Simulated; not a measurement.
# Ba4Sn2Ga2N2, a composed functional: a self-consistent calculation at fixed positions

Program: an electronic-structure code (development build), plane waves with its own PAW datasets. The cell is a known structure type with other elements put in, then strained and with its atoms displaced. It was generated, and needn't be a real material.

## Input

Lengths are in Å, energies in eV and positions fractional. Keys for the starting density, mixing and convergence are left out.

```yaml
crystal:
  lattice:
    - [7.097352, 0.178663, -0.086495]
    - [0.103762, 4.433014, -0.074212]
    - [-3.054494, -0.229604, 9.275104]
  atoms:
    - { symbol: Ba, position: [0.779297, 0.267889, 0.024768] }
    - { symbol: Ba, position: [0.203224, 0.765402, 0.976733] }
    - { symbol: Ba, position: [0.814923, 0.217945, 0.602397] }
    - { symbol: Ba, position: [0.219858, 0.776345, 0.392629] }
    - { symbol: Sn, position: [0.348884, 0.229364, 0.707446] }
    - { symbol: Sn, position: [0.647028, 0.75742, 0.290582] }
    - { symbol: Ga, position: [0.471388, 0.21907, 0.258423] }
    - { symbol: Ga, position: [0.521456, 0.75905, 0.760454] }
    - { symbol: "N", position: [0.168579, 0.212539, 0.176471] }
    - { symbol: "N", position: [0.824413, 0.748002, 0.82038] }
kpoints:
  mp_grid: { grid: [2, 3, 1], shift: [0, 0, 0] }
magnetization:
  spin_polarized: false
scf:
  occupations: { method: gaussian, width: 0.02 }
hamiltonian:
  pseudopotentials: { kind: paw }
  xc:
    exchange: pbe
    correlation: pbe
    exx: { coeff: 0.413, omega: 0.25 }
basis:
  ecutwfc: 420
```

## Result

The hybrid ran on the mesh above. Its free energy and density were then corrected to a 3×4×2 mesh, by adding the change that a PBE run showed between the two meshes.

- Free energy: -44231.8384 eV per cell, -4423.1838 eV per atom (its zero depends on the PAW datasets)
- Valence electrons: 104
- k-points at the start of the run: 4
- Spin: not polarised

Electrons near each atom are the smooth valence density's integral over a sphere (radii in Å: Ba 1.40, Sn 1.40, Ga 1.40, N 1.02). The spheres may overlap, only waves up to 11 Å⁻¹ are summed, and the values aren't ionic charges.

| Atom | Electrons |
|---|---|
| Ba 1 | 7.36 |
| Ba 2 | 7.38 |
| Ba 3 | 7.34 |
| Ba 4 | 7.34 |
| Sn 5 | 12.50 |
| Sn 6 | 12.51 |
| Ga 7 | 12.31 |
| Ga 8 | 12.28 |
| N 9 | 4.67 |
| N 10 | 4.65 |

Long-wave Fourier components of the smooth valence density, as its integral over the cell times exp(-iG·r), in electrons:

| h k l | d, Å | Re | Im |
|---|---|---|---|
| 0 0 1 | 9.233 | 1.15 | -0.29 |
| 1 0 0 | 6.711 | -25.4 | -0.93 |
| 1 0 -1 | 6.523 | 4.44 | -0.28 |
| 1 0 1 | 4.748 | 6.48 | 1.51 |
| 0 0 2 | 4.617 | -31.8 | 2.24 |
| 1 0 -2 | 4.552 | 34.1 | 4.38 |
| 0 1 0 | 4.427 | 7.59 | 0.43 |
| 0 1 -1 | 4.044 | 1.91 | 2.71 |
| 0 1 1 | 3.942 | -5.46 | 0.10 |
| 1 1 -1 | 3.765 | -2.31 | -1.62 |
| 1 1 0 | 3.757 | -10.3 | -3.76 |
| 1 -1 0 | 3.637 | 5.40 | -1.60 |
| 1 -1 -1 | 3.569 | 4.42 | -1.99 |
| 2 0 -1 | 3.543 | 17.2 | -3.10 |

This state isn't known to be the ground state.
